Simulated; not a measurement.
# Au2PbLu, PBE: a self-consistent calculation at fixed positions

Program: an electronic-structure code (development build), plane waves with its own PAW datasets. The cell is a known structure type with other elements put in, then strained and with its atoms displaced. It was generated, and needn't be a real material.

## Input

Lengths are in Å, energies in eV and positions fractional. Keys for the starting density, mixing and convergence are left out.

```yaml
crystal:
  lattice:
    - [-0.014135, 3.465325, 3.483718]
    - [3.412595, 0.001657, 3.467926]
    - [3.540477, 3.577415, -0.126225]
  atoms:
    - { symbol: Au, position: [0.27556, 0.214041, 0.271797] }
    - { symbol: Au, position: [0.753036, 0.765, 0.803745] }
    - { symbol: Pb, position: [0.948728, 0.083589, 0.963493] }
    - { symbol: Lu, position: [0.51816, 0.460441, 0.576744] }
kpoints:
  mp_grid: { grid: [5, 5, 4], shift: [0.0, 0.5, 0.0] }
magnetization:
  spin_polarized: false
scf:
  occupations: { method: fermi_dirac }
  lower_state_search: "off"
hamiltonian:
  pseudopotentials: { kind: paw }
  xc: pbe
basis:
  ecutwfc: 420
```

## Result

- Free energy: -52938.5554 eV per cell, -13234.6389 eV per atom (its zero depends on the PAW datasets)
- Energy extrapolated to zero smearing: -52938.5291 eV per cell
- Valence electrons: 77
- k-points at the start of the run: 51
- Spin: not polarised

Electrons near each atom are the smooth valence density's integral over a sphere (radii in Å: Au 1.40, Pb 1.40, Lu 1.40). The spheres may overlap, only waves up to 11 Å⁻¹ are summed, and the values aren't ionic charges.

| Atom | Electrons |
|---|---|
| Au 1 | 17.91 |
| Au 2 | 17.97 |
| Pb 3 | 12.21 |
| Lu 4 | 22.89 |

Long-wave Fourier components of the smooth valence density, as its integral over the cell times exp(-iG·r), in electrons:

| h k l | d, Å | Re | Im |
|---|---|---|---|
| 0 0 1 | 4.199 | -5.33 | 10.9 |
| 1 0 0 | 4.025 | -12.5 | 5.46 |
| 1 1 1 | 4.004 | -14.2 | 8.36 |
| 0 1 0 | 3.999 | -6.23 | -9.34 |
| 1 1 0 | 3.535 | 0.54 | 1.42 |
| 1 0 1 | 3.518 | -2.37 | 2.52 |
| 0 1 1 | 3.480 | 1.18 | -2.46 |
| 0 1 -1 | 2.532 | 34.6 | 11.9 |
| 1 0 -1 | 2.531 | 39.6 | 8.92 |
| 1 1 2 | 2.514 | 32.5 | -18.7 |
| 2 1 1 | 2.457 | 36.6 | -11.2 |
| 1 -1 0 | 2.436 | 35.8 | -3.81 |
| 1 2 1 | 2.432 | 37.2 | -7.67 |
| 1 1 -1 | 2.177 | -6.80 | -9.98 |

This state isn't known to be the ground state.
